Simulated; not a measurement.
# Nb4Ni4Ge4, r2SCAN: a self-consistent calculation at fixed positions

Program: an electronic-structure code (development build), plane waves with its own PAW datasets. The cell is strained, with displaced atoms. It was generated, and needn't be a real material.

## Input

Lengths are in Å, energies in eV and positions fractional. Keys for the starting density, mixing and convergence are left out.

```yaml
crystal:
  lattice:
    - [6.223455, 0.016648, -0.092587]
    - [0.009941, 3.639892, -0.00526]
    - [-0.105881, -0.010074, 7.361391]
  atoms:
    - { symbol: Nb, position: [0.044943, 0.248027, 0.692872] }
    - { symbol: Nb, position: [0.485755, 0.774929, 0.199753] }
    - { symbol: Nb, position: [0.505793, 0.201274, 0.819996] }
    - { symbol: Nb, position: [0.979227, 0.77086, 0.314656] }
    - { symbol: Ni, position: [0.138746, 0.281751, 0.070026] }
    - { symbol: Ni, position: [0.360266, 0.774337, 0.544182] }
    - { symbol: Ni, position: [0.659927, 0.21217, 0.443579] }
    - { symbol: Ni, position: [0.840894, 0.739265, 0.926771] }
    - { symbol: Ge, position: [0.28889, 0.26469, 0.352679] }
    - { symbol: Ge, position: [0.196353, 0.757211, 0.861258] }
    - { symbol: Ge, position: [0.749498, 0.275294, 0.115712] }
    - { symbol: Ge, position: [0.716424, 0.717857, 0.597543] }
kpoints:
  mp_grid: { grid: [3, 5, 3], shift: [0.5, 0.5, 0.0] }
magnetization:
  spin_polarized: false
scf:
  occupations: { method: gaussian, width: 0.0775 }
  lower_state_search: "off"
hamiltonian:
  pseudopotentials: { kind: paw }
  xc: r2scan
basis:
  ecutwfc: 500
```

## Result

- Free energy: -58850.9114 eV per cell, -4904.2426 eV per atom (its zero depends on the PAW datasets)
- Energy extrapolated to zero smearing: -58850.9029 eV per cell
- Valence electrons: 180
- k-points at the start of the run: 23
- Spin: not polarised

Electrons near each atom are the smooth valence density's integral over a sphere (radii in Å: Nb 1.40, Ni 1.38, Ge 1.40). The spheres may overlap, only waves up to 11 Å⁻¹ are summed, and the values aren't ionic charges.

| Atom | Electrons |
|---|---|
| Nb 1 | 11.44 |
| Nb 2 | 11.58 |
| Nb 3 | 11.31 |
| Nb 4 | 11.33 |
| Ni 5 | 18.09 |
| Ni 6 | 18.18 |
| Ni 7 | 18.40 |
| Ni 8 | 18.08 |
| Ge 9 | 13.82 |
| Ge 10 | 13.86 |
| Ge 11 | 13.68 |
| Ge 12 | 13.80 |

Long-wave Fourier components of the smooth valence density, as the integral over the cell of the density times exp(-iG·r), in electrons:

| h k l | d, Å | Re | Im |
|---|---|---|---|
| 0 0 1 | 7.359 | -2.17 | -2.86 |
| 1 0 0 | 6.221 | -1.88 | 1.09 |
| 1 0 -1 | 4.821 | 26.7 | -4.29 |
| 1 0 1 | 4.684 | 26.8 | 3.41 |
| 0 0 2 | 3.679 | 18.6 | 4.41 |
| 0 1 0 | 3.640 | 2.43 | 0.68 |
| 0 1 -1 | 3.266 | 15.7 | -5.83 |
| 0 1 1 | 3.259 | -28.5 | -3.18 |
| 1 0 -2 | 3.208 | -7.60 | 9.12 |
| 1 1 0 | 3.149 | -9.06 | 0.23 |
| 1 -1 0 | 3.134 | -4.78 | -1.31 |
| 1 0 2 | 3.127 | 0.81 | 11.3 |
| 2 0 0 | 3.111 | -25.5 | -6.87 |
| 1 1 -1 | 2.913 | -15.6 | 3.69 |

This state isn't known to be the ground state. Spin polarisation was switched off, and a magnetic state may lie much lower.
